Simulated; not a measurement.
# Ta2F8Mo, a composed functional: a self-consistent calculation at fixed positions

Program: an electronic-structure code (development build), plane waves with its own PAW datasets. The cell is a known structure type with other elements put in, then strained and with its atoms displaced. It was generated, and needn't be a real material.

## Input

Lengths are in Å, energies in eV and positions fractional. Keys for the starting density, mixing and convergence are left out.

```yaml
crystal:
  lattice:
    - [-0.009727, 3.986509, 0.028472]
    - [10.61937, -2.019319, 0.089965]
    - [-0.044366, -0.032483, -4.556339]
  atoms:
    - { symbol: Ta, position: [0.182313, 0.373368, 0.016984] }
    - { symbol: Ta, position: [0.823786, 0.626384, 0.027994] }
    - { symbol: F, position: [0.195528, 0.379062, 0.478219] }
    - { symbol: F, position: [0.815198, 0.619875, 0.480793] }
    - { symbol: F, position: [0.09506, 0.190016, 0.909228] }
    - { symbol: F, position: [0.903038, 0.806317, 0.895202] }
    - { symbol: Mo, position: [0.991882, 0.004619, 0.028101] }
    - { symbol: F, position: [0.700021, 0.406281, 0.881822] }
    - { symbol: F, position: [0.295444, 0.593913, 0.893248] }
    - { symbol: F, position: [0.008572, 0.001548, 0.444677] }
    - { symbol: F, position: [0.508165, 0.999661, 0.070247] }
kpoints:
  mp_grid: { grid: [5, 2, 4], shift: [0.5, 0.0, 0.5] }
magnetization:
  spin_polarized: false
scf:
  occupations: { method: fermi_dirac, width: 0.0946 }
  lower_state_search: "off"
hamiltonian:
  pseudopotentials: { kind: paw }
  xc: { exchange: r2scan, correlation: pbe }
basis:
  ecutwfc: 500
```

## Result

- Free energy: -31326.5840 eV per cell, -2847.8713 eV per atom (its zero depends on the PAW datasets)
- Energy extrapolated to zero smearing: -31326.4005 eV per cell
- Valence electrons: 96
- k-points at the start of the run: 20
- Spin: not polarised

Electrons near each atom are the smooth valence density's integral over a sphere (radii in Å: Ta 1.40, F 0.96, Mo 1.40). The spheres may overlap, only waves up to 11 Å⁻¹ are summed, and the values aren't ionic charges.

| Atom | Electrons |
|---|---|
| Ta 1 | 11.11 |
| Ta 2 | 11.10 |
| F 3 | 6.73 |
| F 4 | 6.73 |
| F 5 | 6.81 |
| F 6 | 6.77 |
| Mo 7 | 12.85 |
| F 8 | 6.79 |
| F 9 | 6.79 |
| F 10 | 6.77 |
| F 11 | 6.81 |

Long-wave Fourier components of the smooth valence density, as its integral over the cell times exp(-iG·r), in electrons:

| h k l | d, Å | Re | Im |
|---|---|---|---|
| 0 1 0 | 10.613 | -6.51 | -0.41 |
| 0 2 0 | 5.306 | 20.0 | -0.94 |
| 0 0 1 | 4.555 | 35.2 | 4.45 |
| 0 1 -1 | 4.216 | 2.21 | 7.27 |
| 0 1 1 | 4.157 | 2.22 | -7.91 |
| 1 -1 0 | 3.921 | 26.2 | 0.44 |
| 1 0 0 | 3.914 | 27.5 | 0.13 |
| 0 3 0 | 3.538 | 30.8 | -1.21 |
| 0 2 -1 | 3.490 | 4.78 | 7.68 |
| 1 -2 0 | 3.481 | -9.46 | 1.96 |
| 1 1 0 | 3.465 | -9.82 | 0.77 |
| 0 2 1 | 3.423 | 2.65 | -9.42 |
| 1 0 -1 | 2.995 | 4.06 | -0.35 |
| 1 -1 -1 | 2.987 | 2.42 | 0.45 |

This state isn't known to be the ground state.
